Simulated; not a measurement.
# Fe4As4Se4, a composed functional: a self-consistent calculation at fixed positions

Program: an electronic-structure code (development build), plane waves with its own PAW datasets. The cell is a known structure type with other elements put in, at an estimated volume. It was generated, and needn't be a real material.

## Input

Lengths are in Å, energies in eV and positions fractional. Keys for the starting density, mixing and convergence are left out.

```yaml
crystal:
  lattice:
    - [5.958501, 0.0, 0.0]
    - [0.0, 5.87876, 0.0]
    - [-2.207537, 0.0, 5.541389]
  atoms:
    - { symbol: Fe, position: [0.28353, 0.99357, 0.29429] }
    - { symbol: Fe, position: [0.71647, 0.49357, 0.20571] }
    - { symbol: Fe, position: [0.71647, 0.00643, 0.70571] }
    - { symbol: Fe, position: [0.28353, 0.50643, 0.79429] }
    - { symbol: As, position: [0.14746, 0.13055, 0.86937] }
    - { symbol: As, position: [0.85254, 0.63055, 0.63063] }
    - { symbol: As, position: [0.85254, 0.86945, 0.13063] }
    - { symbol: As, position: [0.14746, 0.36945, 0.36937] }
    - { symbol: Se, position: [0.6551, 0.1311, 0.3211] }
    - { symbol: Se, position: [0.3449, 0.6311, 0.1789] }
    - { symbol: Se, position: [0.3449, 0.8689, 0.6789] }
    - { symbol: Se, position: [0.6551, 0.3689, 0.8211] }
kpoints:
  mp_grid: { grid: [3, 3, 3], shift: [0.5, 0.5, 0.5] }
magnetization:
  spin_polarized: false
scf:
  occupations: { method: fermi_dirac }
  lower_state_search: "off"
hamiltonian:
  pseudopotentials: { kind: paw }
  xc:
    exchange: { pbe: { weight: 1.0, kappa: 1.22, mu: 0.1074 } }
    correlation: pbe
basis:
  ecutwfc: 420
```

## Result

- Free energy: -58596.5747 eV per cell, -4883.0479 eV per atom (its zero depends on the PAW datasets)
- Energy extrapolated to zero smearing: -58596.5533 eV per cell
- Valence electrons: 188
- k-points at the start of the run: 10
- Spin: not polarised

Electrons near each atom are the smooth valence density's integral over a sphere (radii in Å: Fe 1.40, As 1.40, Se 1.40). The spheres may overlap, only waves up to 11 Å⁻¹ are summed, and the values aren't ionic charges.

| Atom | Electrons |
|---|---|
| Fe 1 | 16.23 |
| Fe 2 | 16.23 |
| Fe 3 | 16.23 |
| Fe 4 | 16.23 |
| As 5 | 14.08 |
| As 6 | 14.08 |
| As 7 | 14.08 |
| As 8 | 14.08 |
| Se 9 | 15.31 |
| Se 10 | 15.31 |
| Se 11 | 15.31 |
| Se 12 | 15.31 |

Long-wave Fourier components of the smooth valence density, as its integral over the cell times exp(-iG·r), in electrons:

| h k l | d, Å | Re | Im |
|---|---|---|---|
| 1 0 0 | 5.535 | -12.1 | 0.00 |
| 0 1 1 | 4.032 | -7.42 | 0.00 |
| 0 1 -1 | 4.032 | -7.42 | 0.00 |
| 1 1 0 | 4.030 | 5.24 | 0.00 |
| 1 -1 0 | 4.030 | -5.24 | 0.00 |
| 1 1 -1 | 3.780 | 29.0 | 0.00 |
| 1 -1 -1 | 3.780 | 29.0 | 0.00 |
| 1 0 -2 | 2.954 | -5.93 | 0.00 |
| 0 2 0 | 2.939 | 39.1 | 0.00 |
| 1 1 1 | 2.908 | 15.2 | 0.00 |
| 1 -1 1 | 2.908 | 15.2 | 0.00 |
| 0 0 2 | 2.771 | -65.5 | 0.00 |
| 2 0 0 | 2.768 | -65.6 | 0.00 |
| 1 1 -2 | 2.639 | -18.4 | 0.00 |

This state isn't known to be the ground state.
